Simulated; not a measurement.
# In4Se6, PBE: a self-consistent calculation at fixed positions

Program: an electronic-structure code (development build), plane waves with its own PAW datasets. The cell is strained, with displaced atoms. It was generated, and needn't be a real material.

## Input

Lengths are in Å, energies in eV and positions fractional. Keys for the starting density, mixing and convergence are left out.

```yaml
crystal:
  lattice:
    - [5.855685, 3.30802, -0.01915]
    - [-2.011768, 3.411723, 0.058138]
    - [1.86039, 1.208801, 9.45777]
  atoms:
    - { symbol: In, position: [0.287517, 0.979271, 0.142855] }
    - { symbol: In, position: [0.770744, 0.522004, 0.151268] }
    - { symbol: Se, position: [0.160579, 0.961963, 0.469018] }
    - { symbol: Se, position: [0.653985, 0.536099, 0.457687] }
    - { symbol: Se, position: [0.451166, 0.015704, 0.585647] }
    - { symbol: Se, position: [0.931425, 0.477369, 0.585626] }
    - { symbol: In, position: [0.269402, 0.461932, 0.70603] }
    - { symbol: In, position: [0.772159, 0.975197, 0.710849] }
    - { symbol: Se, position: [0.973164, 0.917467, 0.013935] }
    - { symbol: Se, position: [0.512787, 0.494058, 0.988512] }
kpoints:
  mp_grid: { grid: [3, 5, 2], shift: [0.5, 0.5, 0.0] }
magnetization:
  spin_polarized: false
scf:
  occupations: { method: fermi_dirac }
  lower_state_search: "off"
hamiltonian:
  pseudopotentials: { kind: paw }
  xc: pbe
basis:
  ecutwfc: 420
```

## Result

- Free energy: -55201.6086 eV per cell, -5520.1609 eV per atom (its zero depends on the PAW datasets)
- Energy extrapolated to zero smearing: -55201.5242 eV per cell
- Valence electrons: 148
- k-points at the start of the run: 16
- Spin: not polarised

Electrons near each atom are the smooth valence density's integral over a sphere (radii in Å: In 1.40, Se 1.40). The spheres may overlap, only waves up to 11 Å⁻¹ are summed, and the values aren't ionic charges.

| Atom | Electrons |
|---|---|
| In 1 | 11.38 |
| In 2 | 11.60 |
| Se 3 | 15.03 |
| Se 4 | 15.08 |
| Se 5 | 15.39 |
| Se 6 | 15.36 |
| In 7 | 11.63 |
| In 8 | 11.63 |
| Se 9 | 15.17 |
| Se 10 | 15.00 |

Long-wave Fourier components of the smooth valence density, as its integral over the cell times exp(-iG·r), in electrons:

| h k l | d, Å | Re | Im |
|---|---|---|---|
| 0 0 1 | 9.461 | -17.1 | 12.5 |
| 1 0 0 | 6.551 | -2.29 | 5.15 |
| 1 0 1 | 6.064 | 0.42 | 1.77 |
| 1 0 -1 | 4.894 | -0.47 | 3.37 |
| 0 0 2 | 4.731 | 40.4 | -41.4 |
| 1 0 2 | 4.327 | -0.85 | -2.04 |
| 0 1 0 | 3.959 | -1.44 | 10.3 |
| 0 1 1 | 3.690 | 4.67 | 3.80 |
| 0 1 -1 | 3.615 | -7.03 | 4.73 |
| 1 0 -2 | 3.480 | -0.17 | 5.00 |
| 1 -1 0 | 3.426 | 15.6 | -32.8 |
| 1 1 0 | 3.352 | 8.07 | -20.3 |
| 2 0 1 | 3.337 | -0.05 | 19.4 |
| 1 -1 1 | 3.321 | -2.03 | -0.85 |

This state isn't known to be the ground state.
